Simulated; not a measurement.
# O2Pd2, PBE: a self-consistent calculation at fixed positions

Program: an electronic-structure code (development build), plane waves with its own PAW datasets. The cell is strained, with displaced atoms. It was generated, and needn't be a real material.

## Input

Lengths are in Å, energies in eV and positions fractional. Keys for the starting density, mixing and convergence are left out.

```yaml
crystal:
  lattice:
    - [3.087044, 0.028459, 0.097496]
    - [0.028459, 3.133776, 0.011439]
    - [0.171425, 0.020112, 5.243136]
  atoms:
    - { symbol: O, position: [0.010067, 0.018617, 0.23963] }
    - { symbol: O, position: [0.978816, 0.00967, 0.757981] }
    - { symbol: Pd, position: [0.503039, 0.004803, 0.003684] }
    - { symbol: Pd, position: [0.010415, 0.50475, 0.49749] }
kpoints:
  mp_grid: { grid: [6, 6, 4], shift: [0.5, 0.0, 0.0] }
magnetization:
  spin_polarized: false
scf:
  occupations: { method: fermi_dirac }
  lower_state_search: "off"
hamiltonian:
  pseudopotentials: { kind: paw }
  xc: pbe
basis:
  ecutwfc: 420
```

## Result

- Free energy: -15077.1143 eV per cell, -3769.2786 eV per atom (its zero depends on the PAW datasets)
- Energy extrapolated to zero smearing: -15077.0981 eV per cell
- Valence electrons: 48
- k-points at the start of the run: 72
- Spin: not polarised

Electrons near each atom are the smooth valence density's integral over a sphere (radii in Å: O 0.95, Pd 1.40). The spheres may overlap, only waves up to 11 Å⁻¹ are summed, and the values aren't ionic charges.

| Atom | Electrons |
|---|---|
| O 1 | 5.70 |
| O 2 | 5.68 |
| Pd 3 | 17.78 |
| Pd 4 | 17.40 |

Long-wave Fourier components of the smooth valence density, as the integral over the cell of the density times exp(-iG·r), in electrons:

| h k l | d, Å | Re | Im |
|---|---|---|---|
| 0 0 1 | 5.235 | 0.60 | -0.59 |
| 0 1 0 | 3.133 | 8.76 | -0.80 |
| 1 0 0 | 3.082 | 8.67 | -0.23 |
| 1 0 1 | 2.733 | -21.7 | 0.96 |
| 0 1 1 | 2.696 | 21.4 | -0.73 |
| 0 1 -1 | 2.681 | 21.7 | -0.63 |
| 0 0 2 | 2.618 | 12.8 | -0.27 |
| 1 0 -1 | 2.584 | -19.1 | 0.80 |
| 1 1 0 | 2.217 | -10.3 | 0.87 |
| 1 -1 0 | 2.178 | -10.1 | 1.02 |
| 1 1 1 | 2.080 | -0.42 | -0.04 |
| 1 0 2 | 2.061 | -6.27 | -0.05 |
| 1 -1 1 | 2.040 | -0.06 | -0.07 |
| 0 1 2 | 2.015 | -6.11 | -0.15 |

This state isn't known to be the ground state.
